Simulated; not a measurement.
# V2Ca3Zn2P4, PBE: a self-consistent calculation at fixed positions

Program: an electronic-structure code (development build), plane waves with its own PAW datasets. The cell is a known structure type with other elements put in, at an estimated volume. It was generated, and needn't be a real material.

## Input

Lengths are in Å, energies in eV and positions fractional. Keys for the starting density, mixing and convergence are left out.

```yaml
crystal:
  lattice:
    - [4.090587, 0.0, 0.0]
    - [-2.045294, 3.542556, 0.0]
    - [0.0, 0.0, 14.808859]
  atoms:
    - { symbol: V, position: [0.3333, 0.6667, 0.1353], spin: 2.0 }
    - { symbol: V, position: [0.6667, 0.3333, 0.8647], spin: -2.0 }
    - { symbol: Ca, position: [0.0, 0.0, 0.0] }
    - { symbol: Zn, position: [0.3333, 0.6667, 0.5615] }
    - { symbol: Zn, position: [0.6667, 0.3333, 0.4385] }
    - { symbol: P, position: [0.3333, 0.6667, 0.8668] }
    - { symbol: P, position: [0.6667, 0.3333, 0.1332] }
    - { symbol: Ca, position: [0.0, 0.0, 0.2697] }
    - { symbol: Ca, position: [0.0, 0.0, 0.7303] }
    - { symbol: P, position: [0.3333, 0.6667, 0.3883] }
    - { symbol: P, position: [0.6667, 0.3333, 0.6117] }
kpoints:
  mp_grid: { grid: [5, 5, 2], shift: [0.0, 0.0, 0.5] }
magnetization:
  spin_polarized: true
scf:
  occupations: { method: fermi_dirac, width: 0.0114 }
hamiltonian:
  pseudopotentials: { kind: paw }
  xc: pbe
basis:
  ecutwfc: 420
```

## Result

- Free energy: -20941.5910 eV per cell, -1903.7810 eV per atom (its zero depends on the PAW datasets)
- Energy extrapolated to zero smearing: -20941.5894 eV per cell
- Valence electrons: 100
- k-points at the start of the run: 15
- Spin: collinear
- Total spin moment of the cell: about 0.0 μB

Electrons near each atom are the smooth valence density's integral over a sphere (radii in Å: V 1.40, Ca 1.40, Zn 1.40, P 1.39). The spheres may overlap, only waves up to 11 Å⁻¹ are summed, and the values aren't ionic charges. The spin moments are the program's own, from other spheres that don't overlap.

| Atom | Electrons | Spin moment, μB |
|---|---|---|
| V 1 | 12.36 | 1.83 |
| V 2 | 12.36 | -1.84 |
| Ca 3 | 8.55 | 0.00 |
| Zn 4 | 11.29 | 0.01 |
| Zn 5 | 11.29 | -0.01 |
| P 6 | 4.82 | 0.06 |
| P 7 | 4.82 | -0.06 |
| Ca 8 | 8.51 | 0.06 |
| Ca 9 | 8.51 | -0.06 |
| P 10 | 4.60 | 0.01 |
| P 11 | 4.60 | -0.01 |

Long-wave Fourier components of the smooth valence density, as its integral over the cell times exp(-iG·r), in electrons:

| h k l | d, Å | Re | Im |
|---|---|---|---|
| 0 0 1 | 14.809 | 1.36 | 0.00 |
| 0 0 2 | 7.404 | 5.18 | 0.00 |
| 0 0 3 | 4.936 | -15.0 | 0.00 |
| 0 0 4 | 3.702 | -10.1 | 0.00 |
| 0 1 0 | 3.543 | -4.29 | 0.00 |
| 1 0 0 | 3.543 | -4.29 | 0.00 |
| 1 -1 0 | 3.543 | -4.31 | 0.00 |
| 0 1 1 | 3.445 | 12.9 | 0.00 |
| 0 1 -1 | 3.445 | 1.57 | 0.00 |
| 1 0 1 | 3.445 | 1.57 | 0.00 |
| 1 0 -1 | 3.445 | 12.9 | 0.00 |
| 1 -1 1 | 3.445 | 12.9 | 0.00 |
| 1 -1 -1 | 3.445 | 1.57 | 0.00 |
| 0 1 2 | 3.196 | 7.65 | 0.00 |

This state isn't known to be the ground state.
